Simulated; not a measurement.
# Ni2HfGa, RPBE with spin-orbit coupling: a self-consistent calculation at fixed positions

Program: an electronic-structure code (development build), plane waves with its own PAW datasets. The cell is a known structure type with other elements put in, then strained and with its atoms displaced. It was generated, and needn't be a real material.

## Input

Lengths are in Å, energies in eV and positions fractional. Keys for the starting density, mixing and convergence are left out.

```yaml
crystal:
  lattice:
    - [0.025453, 2.924596, 2.920956]
    - [2.96535, -0.072518, 3.018927]
    - [2.981242, 3.03846, -0.088411]
  atoms:
    - { symbol: Ni, position: [0.28793, 0.260766, 0.242913] }
    - { symbol: Ni, position: [0.760544, 0.765162, 0.723784] }
    - { symbol: Hf, position: [0.022442, 0.984923, 0.964501] }
    - { symbol: Ga, position: [0.474162, 0.517403, 0.525897] }
kpoints:
  mp_grid: { grid: [5, 5, 5], shift: [0.5, 0.0, 0.0] }
magnetization:
  noncollinear: true
  spin_orbit: true
scf:
  occupations: { method: fermi_dirac }
hamiltonian:
  pseudopotentials: { kind: paw_fr }
  xc: rpbe
basis:
  ecutwfc: 420
```

## Result

- Free energy: -31232.6868 eV per cell, -7808.1717 eV per atom (its zero depends on the PAW datasets)
- Energy extrapolated to zero smearing: -31232.6452 eV per cell
- Valence electrons: 75
- k-points at the start of the run: 63
- Spin: spinor wavefunctions, with every site's spin moment under 0.01 μB

Electrons near each atom are the smooth valence density's integral over a sphere (radii in Å: Ni 1.38, Hf 1.40, Ga 1.40). The spheres may overlap, only waves up to 11 Å⁻¹ are summed, and the values aren't ionic charges.

| Atom | Electrons |
|---|---|
| Ni 1 | 18.00 |
| Ni 2 | 18.04 |
| Hf 3 | 24.35 |
| Ga 4 | 12.48 |

Long-wave Fourier components of the smooth valence density, as the integral over the cell of the density times exp(-iG·r), in electrons:

| h k l | d, Å | Re | Im |
|---|---|---|---|
| 0 0 1 | 3.542 | 7.21 | 5.69 |
| 0 1 0 | 3.518 | 9.65 | 2.87 |
| 1 1 1 | 3.409 | 12.6 | 3.90 |
| 1 0 0 | 3.370 | 6.51 | -3.82 |
| 1 0 1 | 3.013 | -0.51 | 2.74 |
| 1 1 0 | 3.010 | 0.01 | 6.03 |
| 0 1 1 | 2.960 | -2.03 | 2.35 |
| 0 1 -1 | 2.199 | 42.8 | -5.49 |
| 1 1 2 | 2.127 | 40.5 | 2.56 |
| 1 2 1 | 2.115 | 40.7 | -2.67 |
| 1 0 -1 | 2.107 | 39.8 | -7.81 |
| 1 -1 0 | 2.097 | 40.9 | -2.59 |
| 2 1 1 | 2.067 | 39.7 | -5.01 |
| 1 0 2 | 1.852 | 8.11 | 4.60 |

This state isn't known to be the ground state.
